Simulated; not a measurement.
# InP, PBE: a self-consistent calculation at fixed positions

Program: an electronic-structure code (development build), plane waves with its own PAW datasets. The cell is a known structure type with other elements put in, then strained and with its atoms displaced. It was generated, and needn't be a real material.

## Input

Lengths are in Å, energies in eV and positions fractional. Keys for the starting density, mixing and convergence are left out.

```yaml
crystal:
  lattice:
    - [0.010751, 2.968623, 2.965666]
    - [2.974356, 0.000112, 2.976304]
    - [2.978514, 2.983419, -0.004046]
  atoms:
    - { symbol: In, position: [0.021174, 0.044138, 0.997485] }
    - { symbol: P, position: [0.188074, 0.382624, 0.213329] }
kpoints:
  mp_grid: { grid: [5, 5, 5], shift: [0.5, 0.0, 0.5] }
magnetization:
  spin_polarized: false
scf:
  occupations: { method: fermi_dirac }
  lower_state_search: "off"
hamiltonian:
  pseudopotentials: { kind: paw }
  xc: pbe
basis:
  ecutwfc: 420
```

## Result

- Free energy: -6353.4592 eV per cell, -3176.7296 eV per atom (its zero depends on the PAW datasets)
- Energy extrapolated to zero smearing: -6353.4590 eV per cell
- Valence electrons: 18
- k-points at the start of the run: 63
- Spin: not polarised

Electrons near each atom are the smooth valence density's integral over a sphere (radii in Å: In 1.40, P 1.39). The spheres may overlap, only waves up to 11 Å⁻¹ are summed, and the values aren't ionic charges.

| Atom | Electrons |
|---|---|
| In 1 | 11.59 |
| P 2 | 4.61 |

Long-wave Fourier components of the smooth valence density, as its integral over the cell times exp(-iG·r), in electrons:

| h k l | d, Å | Re | Im |
|---|---|---|---|
| 0 0 1 | 3.442 | 8.93 | -2.16 |
| 1 1 1 | 3.436 | 8.25 | -0.89 |
| 0 1 0 | 3.436 | 6.26 | -3.93 |
| 1 0 0 | 3.419 | 9.14 | -3.24 |
| 1 0 1 | 2.976 | 6.00 | -1.90 |
| 1 1 0 | 2.973 | 5.27 | -2.22 |
| 0 1 1 | 2.971 | 5.77 | -0.94 |
| 0 1 -1 | 2.108 | 5.12 | -1.83 |
| 1 1 2 | 2.108 | 5.21 | -1.91 |
| 1 2 1 | 2.104 | 4.18 | -3.51 |
| 1 0 -1 | 2.099 | 5.49 | -0.71 |
| 2 1 1 | 2.098 | 4.83 | -2.53 |
| 1 -1 0 | 2.097 | 5.20 | 1.09 |
| 1 0 2 | 1.799 | 3.93 | -0.49 |

This state isn't known to be the ground state.
